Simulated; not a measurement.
# YNiOsSi2, r2SCAN: a self-consistent calculation at fixed positions

Program: an electronic-structure code (development build), plane waves with its own PAW datasets. The cell is a crystal's, with a point defect. It was generated, and needn't be a real material.

## Input

Lengths are in Å, energies in eV and positions fractional. Keys for the starting density, mixing and convergence are left out.

```yaml
crystal:
  lattice:
    - [-0.016932, 3.882207, -0.008224]
    - [4.046226, -0.016932, 0.050883]
    - [1.955029, 1.942273, -4.599288]
  atoms:
    - { symbol: "Y", position: [0.987545, 0.005729, 0.005253] }
    - { symbol: Ni, position: [0.696982, 0.260506, 0.513079] }
    - { symbol: Os, position: [0.235357, 0.752055, 0.510537] }
    - { symbol: Si, position: [0.379171, 0.408636, 0.240434] }
    - { symbol: Si, position: [0.6118, 0.636413, 0.756652] }
kpoints:
  mp_grid: { grid: [5, 5, 4], shift: [0.5, 0.0, 0.5] }
magnetization:
  spin_polarized: false
scf:
  occupations: { method: cold, width: 0.0453 }
  lower_state_search: "off"
hamiltonian:
  pseudopotentials: { kind: paw }
  xc: r2scan
basis:
  ecutwfc: 500
```

## Result

- Free energy: -22384.0544 eV per cell, -4476.8109 eV per atom (its zero depends on the PAW datasets)
- Energy extrapolated to zero smearing: -22384.0545 eV per cell
- Valence electrons: 53
- k-points at the start of the run: 50
- Spin: not polarised

Electrons near each atom are the smooth valence density's integral over a sphere (radii in Å: Y 1.40, Ni 1.38, Os 1.40, Si 1.40). The spheres may overlap, only waves up to 11 Å⁻¹ are summed, and the values aren't ionic charges.

| Atom | Electrons |
|---|---|
| Y 1 | 9.02 |
| Ni 2 | 18.21 |
| Os 3 | 15.45 |
| Si 4 | 4.25 |
| Si 5 | 4.45 |

Long-wave Fourier components of the smooth valence density, as its integral over the cell times exp(-iG·r), in electrons:

| h k l | d, Å | Re | Im |
|---|---|---|---|
| 0 0 1 | 4.620 | -20.3 | 1.90 |
| 0 1 0 | 3.741 | 3.02 | -3.66 |
| 0 1 1 | 3.671 | 5.39 | 3.65 |
| 1 0 1 | 3.584 | 7.36 | -3.31 |
| 1 0 0 | 3.574 | -0.04 | 3.63 |
| 1 -1 0 | 2.813 | -14.1 | -5.18 |
| 1 1 1 | 2.789 | -14.9 | -2.72 |
| 0 1 -1 | 2.481 | 4.97 | 4.94 |
| 1 -1 1 | 2.425 | 22.5 | 4.38 |
| 0 1 2 | 2.421 | 2.82 | -5.35 |
| 1 0 2 | 2.417 | 2.22 | 5.01 |
| 1 0 -1 | 2.408 | 8.20 | -3.74 |
| 1 1 0 | 2.403 | 22.5 | 3.88 |
| 1 -1 -1 | 2.381 | 21.1 | 7.25 |

This state isn't known to be the ground state.
